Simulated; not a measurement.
# Li8Zn4Te4, r2SCAN: a self-consistent calculation at fixed positions

Program: an electronic-structure code (development build), plane waves with its own PAW datasets. The cell is a known structure type with other elements put in, at an estimated volume. It was generated, and needn't be a real material.

## Input

Lengths are in Å, energies in eV and positions fractional. Keys for the starting density, mixing and convergence are left out.

```yaml
crystal:
  lattice:
    - [4.72463, 0.0, 0.0]
    - [-2.362315, 4.09165, 0.0]
    - [0.0, 0.0, 18.297791]
  atoms:
    - { symbol: Li, position: [0.3333, 0.6667, 0.042] }
    - { symbol: Li, position: [0.6667, 0.3333, 0.958] }
    - { symbol: Zn, position: [0.0, 0.0, 0.385] }
    - { symbol: Zn, position: [0.0, 0.0, 0.615] }
    - { symbol: Li, position: [0.3333, 0.6667, 0.542] }
    - { symbol: Li, position: [0.6667, 0.3333, 0.458] }
    - { symbol: Zn, position: [0.0, 0.0, 0.135] }
    - { symbol: Zn, position: [0.0, 0.0, 0.865] }
    - { symbol: Te, position: [0.3333, 0.6667, 0.875] }
    - { symbol: Te, position: [0.6667, 0.3333, 0.125] }
    - { symbol: Li, position: [0.3333, 0.6667, 0.708] }
    - { symbol: Li, position: [0.6667, 0.3333, 0.292] }
    - { symbol: Li, position: [0.3333, 0.6667, 0.208] }
    - { symbol: Li, position: [0.6667, 0.3333, 0.792] }
    - { symbol: Te, position: [0.3333, 0.6667, 0.375] }
    - { symbol: Te, position: [0.6667, 0.3333, 0.625] }
kpoints:
  mp_grid: { grid: [5, 5, 1], shift: [0.0, 0.0, 0.5] }
magnetization:
  spin_polarized: false
scf:
  occupations: { method: fermi_dirac }
  lower_state_search: "off"
hamiltonian:
  pseudopotentials: { kind: paw }
  xc: r2scan
basis:
  ecutwfc: 500
```

## Result

- Free energy: -42926.7714 eV per cell, -2682.9232 eV per atom (its zero depends on the PAW datasets)
- Energy extrapolated to zero smearing: -42926.7071 eV per cell
- Valence electrons: 136
- k-points at the start of the run: 9
- Spin: not polarised

Electrons near each atom are the smooth valence density's integral over a sphere (radii in Å: Li 1.40, Zn 1.40, Te 1.40). The spheres may overlap, only waves up to 11 Å⁻¹ are summed, and the values aren't ionic charges.

| Atom | Electrons |
|---|---|
| Li 1 | 2.43 |
| Li 2 | 2.43 |
| Zn 3 | 11.15 |
| Zn 4 | 11.15 |
| Li 5 | 2.44 |
| Li 6 | 2.44 |
| Zn 7 | 11.17 |
| Zn 8 | 11.17 |
| Te 9 | 14.17 |
| Te 10 | 14.17 |
| Li 11 | 2.41 |
| Li 12 | 2.41 |
| Li 13 | 2.45 |
| Li 14 | 2.45 |
| Te 15 | 14.16 |
| Te 16 | 14.16 |

Long-wave Fourier components of the smooth valence density, as its integral over the cell times exp(-iG·r), in electrons:

| h k l | d, Å | Re | Im |
|---|---|---|---|
| 0 0 1 | 18.298 | -2.11 | 0.00 |
| 0 0 3 | 6.099 | -5.81 | 0.00 |
| 0 0 4 | 4.574 | -80.0 | 0.00 |
| 0 1 0 | 4.092 | 7.42 | 0.00 |
| 1 0 0 | 4.092 | 7.42 | 0.00 |
| 1 -1 0 | 4.092 | 7.39 | 0.00 |
| 0 1 1 | 3.993 | -1.72 | 0.00 |
| 0 1 -1 | 3.993 | -1.76 | 0.00 |
| 1 0 1 | 3.993 | -1.76 | 0.00 |
| 1 0 -1 | 3.993 | -1.72 | 0.00 |
| 1 -1 1 | 3.993 | -1.72 | 0.00 |
| 1 -1 -1 | 3.993 | -1.76 | 0.00 |
| 0 1 2 | 3.735 | -31.4 | 0.00 |
| 0 1 -2 | 3.735 | 31.4 | 0.00 |

This state isn't known to be the ground state.
